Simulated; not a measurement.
# Mn2VGa, r2SCAN0: a self-consistent calculation at fixed positions

Program: an electronic-structure code (development build), plane waves with its own PAW datasets. The cell is strained, with displaced atoms. It was generated, and needn't be a real material.

## Input

Lengths are in Å, energies in eV and positions fractional. Keys for the starting density, mixing and convergence are left out.

```yaml
crystal:
  lattice:
    - [-0.104537, 3.077108, 2.98836]
    - [3.153678, -0.091188, 2.97501]
    - [3.036099, 2.946179, 0.026392]
  atoms:
    - { symbol: Mn, position: [0.293843, 0.214191, 0.249213], spin: 4.5 }
    - { symbol: Mn, position: [0.768048, 0.817624, 0.69887], spin: 4.5 }
    - { symbol: V, position: [0.526495, 0.473175, 0.587879], spin: 2.0 }
    - { symbol: Ga, position: [0.998694, 0.12786, 0.885983], spin: 0.0 }
kpoints:
  mp_grid: { grid: [3, 3, 3], shift: [0, 0, 0] }
magnetization:
  spin_polarized: true
scf:
  occupations: { method: fermi_dirac }
hamiltonian:
  pseudopotentials: { kind: paw }
  xc: r2scan0
basis:
  ecutwfc: 500
```

## Result

The hybrid ran on the mesh above. Its free energy and density were then corrected to a 5×5×5 mesh, by adding the change that an r2SCAN run showed between the two meshes.

- Free energy: -14508.8700 eV per cell, -3627.2175 eV per atom (its zero depends on the PAW datasets)
- Valence electrons: 56
- k-points at the start of the run: 14
- Spin: collinear
- Total spin moment of the cell: about 4.7 μB

Electrons near each atom are the smooth valence density's integral over a sphere (radii in Å: Mn 1.40, V 1.40, Ga 1.40). The spheres may overlap, only waves up to 11 Å⁻¹ are summed, and the values aren't ionic charges. The spin moments are the program's own, from other spheres that don't overlap.

| Atom | Electrons | Spin moment, μB |
|---|---|---|
| Mn 1 | 14.65 | 3.61 |
| Mn 2 | 14.49 | 3.81 |
| V 3 | 12.53 | -2.26 |
| Ga 4 | 12.61 | -0.02 |

Long-wave Fourier components of the smooth valence density, as the integral over the cell of the density times exp(-iG·r), in electrons:

| h k l | d, Å | Re | Im |
|---|---|---|---|
| 1 0 0 | 3.619 | -1.14 | 1.99 |
| 0 1 0 | 3.597 | 4.96 | -9.54 |
| 1 1 1 | 3.465 | 0.02 | 4.35 |
| 0 0 1 | 3.424 | -3.95 | 10.7 |
| 0 1 1 | 3.141 | -3.62 | -5.42 |
| 1 0 1 | 3.051 | -7.15 | 1.13 |
| 1 1 0 | 2.968 | -4.48 | -0.64 |
| 1 -1 0 | 2.271 | 26.8 | 1.88 |
| 1 2 1 | 2.163 | 24.9 | -11.3 |
| 1 0 -1 | 2.152 | 26.3 | -8.03 |
| 2 1 1 | 2.142 | 27.0 | -9.66 |
| 1 1 2 | 2.114 | 24.3 | -0.61 |
| 0 1 -1 | 2.114 | 18.4 | -6.88 |
| 0 2 1 | 1.917 | -7.88 | -3.70 |

This state isn't known to be the ground state. The atoms' spin moments are those before the correction to the finer mesh.
